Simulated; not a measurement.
# Ag2O4Fe2, a composed functional: a self-consistent calculation at fixed positions

Program: an electronic-structure code (development build), plane waves with its own PAW datasets. The cell is strained, with displaced atoms. It was generated, and needn't be a real material.

## Input

Lengths are in Å, energies in eV and positions fractional. Keys for the starting density, mixing and convergence are left out.

```yaml
crystal:
  lattice:
    - [4.467807, 2.585634, -0.009747]
    - [-1.468731, 2.550061, 0.013893]
    - [-1.503101, 0.862884, 6.002964]
  atoms:
    - { symbol: Ag, position: [0.99946, 0.987679, 6.6e-05] }
    - { symbol: Ag, position: [0.506494, 0.495974, 0.001182] }
    - { symbol: O, position: [0.056361, 0.846791, 0.330124] }
    - { symbol: O, position: [0.558779, 0.33645, 0.329407] }
    - { symbol: O, position: [0.441374, 0.670054, 0.6669] }
    - { symbol: O, position: [0.945861, 0.170715, 0.664864] }
    - { symbol: Fe, position: [0.25158, 0.251719, 0.49952] }
    - { symbol: Fe, position: [0.744684, 0.765744, 0.495029] }
kpoints:
  mp_grid: { grid: [4, 6, 3], shift: [0.5, 0.0, 0.5] }
magnetization:
  spin_polarized: false
scf:
  occupations: { method: cold, width: 0.1987 }
  lower_state_search: "off"
hamiltonian:
  pseudopotentials: { kind: paw }
  xc: { exchange: b88, correlation: lda }
basis:
  ecutwfc: 420
```

## Result

- Free energy: -26657.1799 eV per cell, -3332.1475 eV per atom (its zero depends on the PAW datasets)
- Energy extrapolated to zero smearing: -26657.1829 eV per cell
- Valence electrons: 94
- k-points at the start of the run: 36
- Spin: not polarised

Electrons near each atom are the smooth valence density's integral over a sphere (radii in Å: Ag 1.40, O 0.95, Fe 1.40). The spheres may overlap, only waves up to 11 Å⁻¹ are summed, and the values aren't ionic charges.

| Atom | Electrons |
|---|---|
| Ag 1 | 18.33 |
| Ag 2 | 18.35 |
| O 3 | 5.73 |
| O 4 | 5.75 |
| O 5 | 5.73 |
| O 6 | 5.72 |
| Fe 7 | 16.37 |
| Fe 8 | 16.37 |

Long-wave Fourier components of the smooth valence density, as its integral over the cell times exp(-iG·r), in electrons:

| h k l | d, Å | Re | Im |
|---|---|---|---|
| 0 0 1 | 5.994 | -6.05 | -0.77 |
| 1 0 0 | 5.107 | -0.49 | 0.64 |
| 1 0 -1 | 4.201 | -0.11 | 0.59 |
| 1 0 1 | 3.635 | 0.98 | 0.77 |
| 0 0 2 | 2.997 | 38.9 | 0.33 |
| 0 1 1 | 2.864 | -1.00 | 0.62 |
| 0 1 0 | 2.852 | 1.16 | 0.42 |
| 1 0 -2 | 2.767 | 0.35 | 0.46 |
| 2 0 0 | 2.554 | 13.4 | -1.40 |
| 1 -1 -1 | 2.532 | 13.5 | -2.22 |
| 1 1 0 | 2.531 | 13.6 | 1.09 |
| 2 0 -1 | 2.483 | 44.8 | -0.65 |
| 1 1 1 | 2.465 | 43.9 | 0.02 |
| 1 -1 0 | 2.450 | 43.8 | -0.06 |

This state isn't known to be the ground state.
